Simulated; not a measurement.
# Ca3SrCd2P4, a composed functional: a self-consistent calculation at fixed positions

Program: an electronic-structure code (development build), plane waves with its own PAW datasets. The cell is a crystal's, with a point defect. It was generated, and needn't be a real material.

## Input

Lengths are in Å, energies in eV and positions fractional. Keys for the starting density, mixing and convergence are left out.

```yaml
crystal:
  lattice:
    - [4.101795, -0.040582, -0.111599]
    - [2.128654, -8.080434, -0.14177]
    - [0.187402, -0.075345, -7.028171]
  atoms:
    - { symbol: Ca, position: [0.28214, 0.410356, 0.447443] }
    - { symbol: Ca, position: [0.671674, 0.60401, 0.927134] }
    - { symbol: Sr, position: [0.44448, 0.070486, 0.790359] }
    - { symbol: Ca, position: [0.524961, 0.919255, 0.278144] }
    - { symbol: Cd, position: [0.097963, 0.811716, 0.59881] }
    - { symbol: Cd, position: [0.91038, 0.186937, 0.107545] }
    - { symbol: P, position: [0.051911, 0.855889, 0.980033] }
    - { symbol: P, position: [0.945417, 0.129966, 0.46586] }
    - { symbol: P, position: [0.312618, 0.365869, 0.011016] }
    - { symbol: P, position: [0.684784, 0.633238, 0.505491] }
kpoints:
  mp_grid: { grid: [5, 3, 3], shift: [0.5, 0.0, 0.0] }
magnetization:
  spin_polarized: false
scf:
  occupations: { method: cold, width: 0.0422 }
  lower_state_search: "off"
hamiltonian:
  pseudopotentials: { kind: paw }
  xc: { exchange: { rpbe: 0.72, rpw86: 0.28 }, correlation: lyp }
total_charge: -1
basis:
  ecutwfc: 420
```

## Result

- Free energy: -28626.3389 eV per cell, -2862.6339 eV per atom (its zero depends on the PAW datasets)
- Energy extrapolated to zero smearing: -28626.3389 eV per cell
- Valence electrons: 101
- k-points at the start of the run: 23
- Spin: not polarised

Electrons near each atom are the smooth valence density's integral over a sphere (radii in Å: Ca 1.40, Sr 1.40, Cd 1.40, P 1.39). The spheres may overlap, only waves up to 11 Å⁻¹ are summed, and the values aren't ionic charges.

| Atom | Electrons |
|---|---|
| Ca 1 | 8.52 |
| Ca 2 | 8.54 |
| Sr 3 | 8.24 |
| Ca 4 | 8.62 |
| Cd 5 | 18.96 |
| Cd 6 | 18.99 |
| P 7 | 4.64 |
| P 8 | 4.64 |
| P 9 | 4.63 |
| P 10 | 4.68 |

Long-wave Fourier components of the smooth valence density, as its integral over the cell times exp(-iG·r), in electrons:

| h k l | d, Å | Re | Im |
|---|---|---|---|
| 0 1 0 | 8.058 | 15.2 | 1.58 |
| 0 0 1 | 7.019 | -0.36 | -0.76 |
| 0 1 1 | 5.348 | -16.4 | -20.1 |
| 0 1 -1 | 5.239 | 18.0 | -17.1 |
| 0 2 0 | 4.029 | -11.5 | 0.33 |
| 1 1 0 | 3.988 | 12.6 | -2.47 |
| 1 0 0 | 3.953 | 12.2 | -2.34 |
| 1 1 1 | 3.556 | -8.06 | -16.3 |
| 0 2 1 | 3.526 | 0.05 | -19.4 |
| 1 0 1 | 3.515 | 6.59 | 16.2 |
| 0 0 2 | 3.510 | 16.0 | -13.3 |
| 0 2 -1 | 3.463 | -1.61 | -19.8 |
| 1 1 -1 | 3.385 | 7.96 | -16.9 |
| 1 0 -1 | 3.378 | -9.61 | 17.5 |

This state isn't known to be the ground state.
